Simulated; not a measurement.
# Al2ZnSe4, PBE: a self-consistent calculation at fixed positions

Program: an electronic-structure code (development build), plane waves with its own PAW datasets. The cell is a known structure type with other elements put in, then strained and with its atoms displaced. It was generated, and needn't be a real material.

## Input

Lengths are in Å, energies in eV and positions fractional. Keys for the starting density, mixing and convergence are left out.

```yaml
crystal:
  lattice:
    - [-0.024265, 5.19873, 0.055436]
    - [5.570645, -0.024265, 0.022996]
    - [2.74977, 2.530776, -5.38863]
  atoms:
    - { symbol: Al, position: [0.512902, 0.516444, 0.997581] }
    - { symbol: Zn, position: [0.971707, 0.99817, 0.99557] }
    - { symbol: Al, position: [0.685346, 0.234578, 0.533438] }
    - { symbol: Se, position: [0.361332, 0.403333, 0.707422] }
    - { symbol: Se, position: [0.621991, 0.13725, 0.264203] }
    - { symbol: Se, position: [0.882349, 0.891015, 0.747268] }
    - { symbol: Se, position: [0.090145, 0.635784, 0.265929] }
kpoints:
  mp_grid: { grid: [4, 4, 4], shift: [0.0, 0.0, 0.5] }
magnetization:
  spin_polarized: false
scf:
  occupations: { method: fermi_dirac }
  lower_state_search: "off"
hamiltonian:
  pseudopotentials: { kind: paw }
  xc: pbe
basis:
  ecutwfc: 420
```

## Result

- Free energy: -26274.3366 eV per cell, -3753.4767 eV per atom (its zero depends on the PAW datasets)
- Energy extrapolated to zero smearing: -26274.3366 eV per cell
- Valence electrons: 82
- k-points at the start of the run: 32
- Spin: not polarised

Electrons near each atom are the smooth valence density's integral over a sphere (radii in Å: Al 1.40, Zn 1.40, Se 1.40). The spheres may overlap, only waves up to 11 Å⁻¹ are summed, and the values aren't ionic charges.

| Atom | Electrons |
|---|---|
| Al 1 | 2.17 |
| Zn 2 | 11.73 |
| Al 3 | 2.78 |
| Se 4 | 15.26 |
| Se 5 | 15.34 |
| Se 6 | 15.40 |
| Se 7 | 15.15 |

Long-wave Fourier components of the smooth valence density, as its integral over the cell times exp(-iG·r), in electrons:

| h k l | d, Å | Re | Im |
|---|---|---|---|
| 0 0 1 | 5.427 | 3.88 | 0.20 |
| 0 1 0 | 4.973 | 8.12 | -0.48 |
| 0 1 1 | 4.939 | 10.6 | 3.73 |
| 1 0 0 | 4.727 | 10.9 | 4.07 |
| 1 0 1 | 4.650 | 13.5 | 3.14 |
| 1 -1 0 | 3.818 | 9.28 | 0.41 |
| 1 1 1 | 3.783 | 9.10 | -0.19 |
| 1 -1 -1 | 3.137 | 16.3 | -42.5 |
| 1 1 0 | 3.135 | 11.1 | 46.5 |
| 1 -1 1 | 3.108 | 0.88 | 44.8 |
| 1 1 2 | 3.073 | 9.68 | -40.9 |
| 0 1 -1 | 3.046 | 11.2 | 1.92 |
| 0 1 2 | 3.022 | 3.99 | 3.05 |
| 1 0 -1 | 2.999 | 7.32 | 3.06 |

This state isn't known to be the ground state.
